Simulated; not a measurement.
# Fe2In4S7Se, a composed functional: a self-consistent calculation at fixed positions

Program: an electronic-structure code (development build), plane waves with its own PAW datasets. The cell is a crystal's, with a point defect. It was generated, and needn't be a real material.

## Input

Lengths are in Å, energies in eV and positions fractional. Keys for the starting density, mixing and convergence are left out.

```yaml
crystal:
  lattice:
    - [0.081145, 5.462296, 5.400833]
    - [5.468817, 0.064429, 5.417549]
    - [5.44918, 5.459376, 0.084065]
  atoms:
    - { symbol: Fe, position: [0.002511, 0.989189, 0.00069] }
    - { symbol: Fe, position: [0.24513, 0.248165, 0.255129] }
    - { symbol: In, position: [0.626124, 0.624865, 0.622202] }
    - { symbol: In, position: [0.117954, 0.619354, 0.634212] }
    - { symbol: In, position: [0.621241, 0.62414, 0.125025] }
    - { symbol: In, position: [0.619546, 0.124296, 0.629175] }
    - { symbol: S, position: [0.386988, 0.388946, 0.380289] }
    - { symbol: S, position: [0.405952, 0.870537, 0.862553] }
    - { symbol: S, position: [0.388816, 0.381431, 0.844929] }
    - { symbol: Se, position: [0.872267, 0.392242, 0.870845] }
    - { symbol: S, position: [0.852601, 0.375094, 0.385491] }
    - { symbol: S, position: [0.867411, 0.867072, 0.86367] }
    - { symbol: S, position: [0.378385, 0.853235, 0.386303] }
    - { symbol: S, position: [0.865736, 0.866018, 0.399288] }
kpoints:
  mp_grid: { grid: [3, 3, 3], shift: [0.5, 0.5, 0.5] }
magnetization:
  spin_polarized: false
scf:
  occupations: { method: fermi_dirac }
  lower_state_search: "off"
hamiltonian:
  pseudopotentials: { kind: paw }
  xc: { exchange: r2scan, correlation: pbesol }
total_charge: -2
basis:
  ecutwfc: 500
```

## Result

- Free energy: -43296.1891 eV per cell, -3092.5849 eV per atom (its zero depends on the PAW datasets)
- Energy extrapolated to zero smearing: -43296.0390 eV per cell
- Valence electrons: 144
- k-points at the start of the run: 14
- Spin: not polarised

Electrons near each atom are the smooth valence density's integral over a sphere (radii in Å: Fe 1.40, In 1.40, S 1.32, Se 1.40). The spheres may overlap, only waves up to 11 Å⁻¹ are summed, and the values aren't ionic charges.

| Atom | Electrons |
|---|---|
| Fe 1 | 15.28 |
| Fe 2 | 15.22 |
| In 3 | 11.47 |
| In 4 | 11.51 |
| In 5 | 11.50 |
| In 6 | 11.50 |
| S 7 | 5.49 |
| S 8 | 5.49 |
| S 9 | 5.47 |
| Se 10 | 15.31 |
| S 11 | 5.46 |
| S 12 | 5.48 |
| S 13 | 5.44 |
| S 14 | 5.46 |

Long-wave Fourier components of the smooth valence density, as its integral over the cell times exp(-iG·r), in electrons:

| h k l | d, Å | Re | Im |
|---|---|---|---|
| 1 1 1 | 6.329 | 2.70 | -10.6 |
| 0 1 0 | 6.230 | -10.4 | -2.40 |
| 1 0 0 | 6.204 | 3.73 | 9.91 |
| 0 0 1 | 6.199 | 3.08 | 10.7 |
| 1 0 1 | 5.428 | -0.28 | 9.03 |
| 0 1 1 | 5.418 | -0.67 | -8.16 |
| 1 1 0 | 5.366 | -1.49 | -9.22 |
| 1 1 2 | 3.856 | 34.8 | -1.53 |
| 1 2 1 | 3.848 | 17.2 | 4.26 |
| 2 1 1 | 3.840 | 34.8 | 1.12 |
| 1 -1 0 | 3.813 | 17.0 | -1.89 |
| 0 1 -1 | 3.793 | 17.0 | 2.60 |
| 1 0 -1 | 3.777 | 34.7 | 0.15 |
| 2 1 2 | 3.296 | 29.9 | -16.7 |

This state isn't known to be the ground state.
